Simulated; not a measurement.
# Ho2Te2, PBE +U: a self-consistent calculation at fixed positions

Program: an electronic-structure code (development build), plane waves with its own PAW datasets. The cell matches entry 9008649 of the Crystallography Open Database, at 1.021 times its volume per atom.

## Input

Lengths are in Å, energies in eV and positions fractional. Keys for the starting density, mixing and convergence are left out.

```yaml
crystal:
  lattice:
    - [3.04595967, 6.09191934, 3.04595967]
    - [3.04595967, 0.0, 3.04595967]
    - [-3.04595967, 0.0, 3.04595967]
  atoms:
    - { symbol: Ho, position: [0.0, 0.0, 0.0], spin: 4.0 }
    - { symbol: Ho, position: [0.5, 0.0, 0.5], spin: -4.0 }
    - { symbol: Te, position: [0.0, 0.5, 0.5] }
    - { symbol: Te, position: [0.5, 0.5, 0.0] }
kpoints:
  mp_grid: { grid: [3, 5, 4], shift: [0.5, 0.0, 0.5] }
magnetization:
  spin_polarized: true
scf:
  occupations: { method: fermi_dirac }
hamiltonian:
  pseudopotentials: { kind: paw }
  xc: pbe
  hubbard:
    projectors: all-electron-ortho-atomic
    sites: [{ species: Ho, l: f, u_eff: 5.03 }]
basis:
  ecutwfc: 420
```

## Result

- Free energy: -36603.3958 eV per cell, -9150.8489 eV per atom (its zero depends on the PAW datasets)
- Energy extrapolated to zero smearing: -36603.3719 eV per cell
- Valence electrons: 74
- k-points at the start of the run: 30 (the crystal's symmetry wasn't imposed)
- Spin: collinear
- Total spin moment of the cell: about 0.0 μB

Electrons near each atom are the smooth valence density's integral over a sphere (radii in Å: Ho 1.40, Te 1.40). The spheres may overlap, only waves up to 11 Å⁻¹ are summed, and the values aren't ionic charges. The spin moments are the program's own, from other spheres that don't overlap.

| Atom | Electrons | Spin moment, μB |
|---|---|---|
| Ho 1 | 19.05 | 3.08 |
| Ho 2 | 19.05 | -3.08 |
| Te 3 | 14.34 | -0.01 |
| Te 4 | 14.34 | 0.01 |

Long-wave Fourier components of the smooth valence density, as its integral over the cell times exp(-iG·r), in electrons:

| h k l | d, Å | Re | Im |
|---|---|---|---|
| 1 0 1 | 3.517 | 8.62 | 0.00 |
| 0 1 0 | 3.517 | 8.63 | 0.00 |
| 1 0 -1 | 3.517 | 8.63 | 0.00 |
| 2 1 0 | 3.517 | 8.63 | 0.00 |
| 1 1 1 | 3.046 | 46.7 | 0.00 |
| 2 0 0 | 3.046 | 46.7 | 0.00 |
| 1 1 -1 | 3.046 | 46.7 | 0.00 |
| 1 -1 1 | 2.154 | 33.8 | 0.00 |
| 0 0 2 | 2.154 | 33.8 | 0.00 |
| 1 -1 -1 | 2.154 | 33.8 | 0.00 |
| 2 2 0 | 2.154 | 33.8 | 0.00 |
| 3 1 1 | 2.154 | 33.8 | 0.00 |
| 3 1 -1 | 2.154 | 33.8 | 0.00 |
| 0 1 2 | 1.837 | 6.58 | 0.00 |

This state isn't known to be the ground state. An open f shell has many self-consistent states, and a run often ends in a higher one.
